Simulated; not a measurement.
# P8Pr4Ag4, RPBE: a self-consistent calculation at fixed positions

Program: an electronic-structure code (development build), plane waves with its own PAW datasets. The cell is a known structure type with other elements put in, then strained and with its atoms displaced. It was generated, and needn't be a real material.

## Input

Lengths are in Å, energies in eV and positions fractional. Keys for the starting density, mixing and convergence are left out.

```yaml
crystal:
  lattice:
    - [20.158102, 0.236881, 0.0262]
    - [0.045151, 3.816761, -0.004852]
    - [0.00507, -0.004927, 3.971718]
  atoms:
    - { symbol: P, position: [0.003463, 0.25942, 0.190248] }
    - { symbol: P, position: [0.506271, 0.76976, 0.728748] }
    - { symbol: P, position: [0.50849, 0.237504, 0.307854] }
    - { symbol: P, position: [0.0034, 0.741857, 0.758973] }
    - { symbol: Pr, position: [0.112872, 0.250508, 0.766897] }
    - { symbol: Pr, position: [0.386774, 0.742706, 0.204898] }
    - { symbol: Pr, position: [0.619722, 0.257817, 0.743864] }
    - { symbol: Pr, position: [0.888258, 0.691559, 0.30374] }
    - { symbol: Ag, position: [0.255141, 0.211207, 0.231965] }
    - { symbol: Ag, position: [0.235381, 0.756362, 0.719366] }
    - { symbol: Ag, position: [0.748703, 0.278771, 0.292019] }
    - { symbol: Ag, position: [0.756738, 0.773768, 0.732642] }
    - { symbol: P, position: [0.338558, 0.221658, 0.689862] }
    - { symbol: P, position: [0.15953, 0.763444, 0.195502] }
    - { symbol: P, position: [0.833971, 0.26675, 0.730627] }
    - { symbol: P, position: [0.671563, 0.702959, 0.27931] }
kpoints:
  mp_grid: { grid: [1, 5, 5], shift: [0.5, 0.5, 0.5] }
magnetization:
  spin_polarized: false
scf:
  occupations: { method: fermi_dirac, width: 0.1192 }
  lower_state_search: "off"
hamiltonian:
  pseudopotentials: { kind: paw }
  xc: rpbe
basis:
  ecutwfc: 420
```

## Result

- Free energy: -64251.3840 eV per cell, -4015.7115 eV per atom (its zero depends on the PAW datasets)
- Energy extrapolated to zero smearing: -64250.3667 eV per cell
- Valence electrons: 168
- k-points at the start of the run: 13
- Spin: not polarised

Electrons near each atom are the smooth valence density's integral over a sphere (radii in Å: P 1.39, Pr 1.40, Ag 1.40). The spheres may overlap, only waves up to 11 Å⁻¹ are summed, and the values aren't ionic charges.

| Atom | Electrons |
|---|---|
| P 1 | 4.42 |
| P 2 | 4.38 |
| P 3 | 4.38 |
| P 4 | 4.41 |
| Pr 5 | 10.57 |
| Pr 6 | 10.44 |
| Pr 7 | 10.51 |
| Pr 8 | 10.52 |
| Ag 9 | 18.29 |
| Ag 10 | 18.31 |
| Ag 11 | 18.54 |
| Ag 12 | 18.45 |
| P 13 | 4.62 |
| P 14 | 4.75 |
| P 15 | 4.85 |
| P 16 | 4.90 |

Long-wave Fourier components of the smooth valence density, as its integral over the cell times exp(-iG·r), in electrons:

| h k l | d, Å | Re | Im |
|---|---|---|---|
| 1 0 0 | 20.154 | 2.41 | 0.89 |
| 2 0 0 | 10.077 | -56.6 | -2.19 |
| 3 0 0 | 6.718 | -3.35 | -1.90 |
| 4 0 0 | 5.038 | 33.6 | 1.47 |
| 5 0 0 | 4.031 | 5.31 | 1.61 |
| 0 0 1 | 3.972 | -7.73 | 1.35 |
| 1 0 1 | 3.899 | -0.39 | -6.17 |
| 1 0 -1 | 3.895 | 1.58 | -11.6 |
| 0 1 0 | 3.816 | 0.08 | -0.13 |
| 1 1 0 | 3.766 | -1.25 | -5.59 |
| 1 -1 0 | 3.733 | -3.15 | -9.96 |
| 2 0 1 | 3.698 | 27.7 | -1.99 |
| 2 0 -1 | 3.692 | -14.3 | -1.73 |
| 2 1 0 | 3.597 | -20.2 | -1.27 |

This state isn't known to be the ground state.
